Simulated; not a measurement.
# Rb4Zr2S6, a composed functional: a self-consistent calculation at fixed positions

Program: an electronic-structure code (development build), plane waves with its own PAW datasets. The cell is a known structure type with other elements put in, at an estimated volume. It was generated, and needn't be a real material.

## Input

Lengths are in Å, energies in eV and positions fractional. Keys for the starting density, mixing and convergence are left out.

```yaml
crystal:
  lattice:
    - [8.508646, 0.0, 0.0]
    - [0.0, 4.047032, 0.0]
    - [-1.437083, 0.0, 10.95115]
  atoms:
    - { symbol: Rb, position: [0.06374, 0.25, 0.66029] }
    - { symbol: Rb, position: [0.93626, 0.75, 0.33971] }
    - { symbol: Rb, position: [0.75009, 0.25, 0.00227] }
    - { symbol: Rb, position: [0.24991, 0.75, 0.99773] }
    - { symbol: Zr, position: [0.41111, 0.25, 0.33548] }
    - { symbol: Zr, position: [0.58889, 0.75, 0.66452] }
    - { symbol: S, position: [0.1362, 0.25, 0.1927] }
    - { symbol: S, position: [0.8638, 0.75, 0.8073] }
    - { symbol: S, position: [0.4565, 0.25, 0.7868] }
    - { symbol: S, position: [0.5435, 0.75, 0.2132] }
    - { symbol: S, position: [0.6888, 0.25, 0.51506] }
    - { symbol: S, position: [0.3112, 0.75, 0.48494] }
kpoints:
  mp_grid: { grid: [2, 5, 2], shift: [0.5, 0.0, 0.0] }
magnetization:
  spin_polarized: false
scf:
  occupations: { method: gaussian, width: 0.0707 }
  lower_state_search: "off"
hamiltonian:
  pseudopotentials: { kind: paw }
  xc:
    exchange: { pbe: { weight: 1.0, kappa: 0.497, mu: 0.1226 } }
    correlation: { pbe: { weight: 1.0, beta: 0.0819 } }
basis:
  ecutwfc: 420
```

## Result

- Free energy: -26327.6731 eV per cell, -2193.9728 eV per atom (its zero depends on the PAW datasets)
- Energy extrapolated to zero smearing: -26327.6731 eV per cell
- Valence electrons: 96
- k-points at the start of the run: 6
- Spin: not polarised

Electrons near each atom are the smooth valence density's integral over a sphere (radii in Å: Rb 1.40, Zr 1.40, S 1.32). The spheres may overlap, only waves up to 11 Å⁻¹ are summed, and the values aren't ionic charges.

| Atom | Electrons |
|---|---|
| Rb 1 | 7.46 |
| Rb 2 | 7.46 |
| Rb 3 | 7.46 |
| Rb 4 | 7.46 |
| Zr 5 | 9.62 |
| Zr 6 | 9.62 |
| S 7 | 5.22 |
| S 8 | 5.22 |
| S 9 | 5.21 |
| S 10 | 5.21 |
| S 11 | 5.22 |
| S 12 | 5.22 |

Long-wave Fourier components of the smooth valence density, as its integral over the cell times exp(-iG·r), in electrons:

| h k l | d, Å | Re | Im |
|---|---|---|---|
| 0 0 1 | 10.951 | -8.36 | 0.00 |
| 1 0 0 | 8.436 | -11.0 | 0.00 |
| 1 0 -1 | 7.148 | 15.4 | 0.00 |
| 1 0 1 | 6.299 | -4.25 | 0.00 |
| 0 0 2 | 5.476 | -7.68 | 0.00 |
| 1 0 -2 | 4.893 | -0.02 | 0.00 |
| 1 0 2 | 4.342 | 3.43 | 0.00 |
| 2 0 0 | 4.218 | 3.14 | 0.00 |
| 2 0 -1 | 4.120 | -19.9 | 0.00 |
| 0 1 1 | 3.796 | -2.52 | 0.00 |
| 0 1 -1 | 3.796 | 2.52 | 0.00 |
| 2 0 1 | 3.775 | -4.15 | 0.00 |
| 0 0 3 | 3.650 | 17.1 | 0.00 |
| 1 1 0 | 3.649 | -1.83 | 0.00 |

This state isn't known to be the ground state.
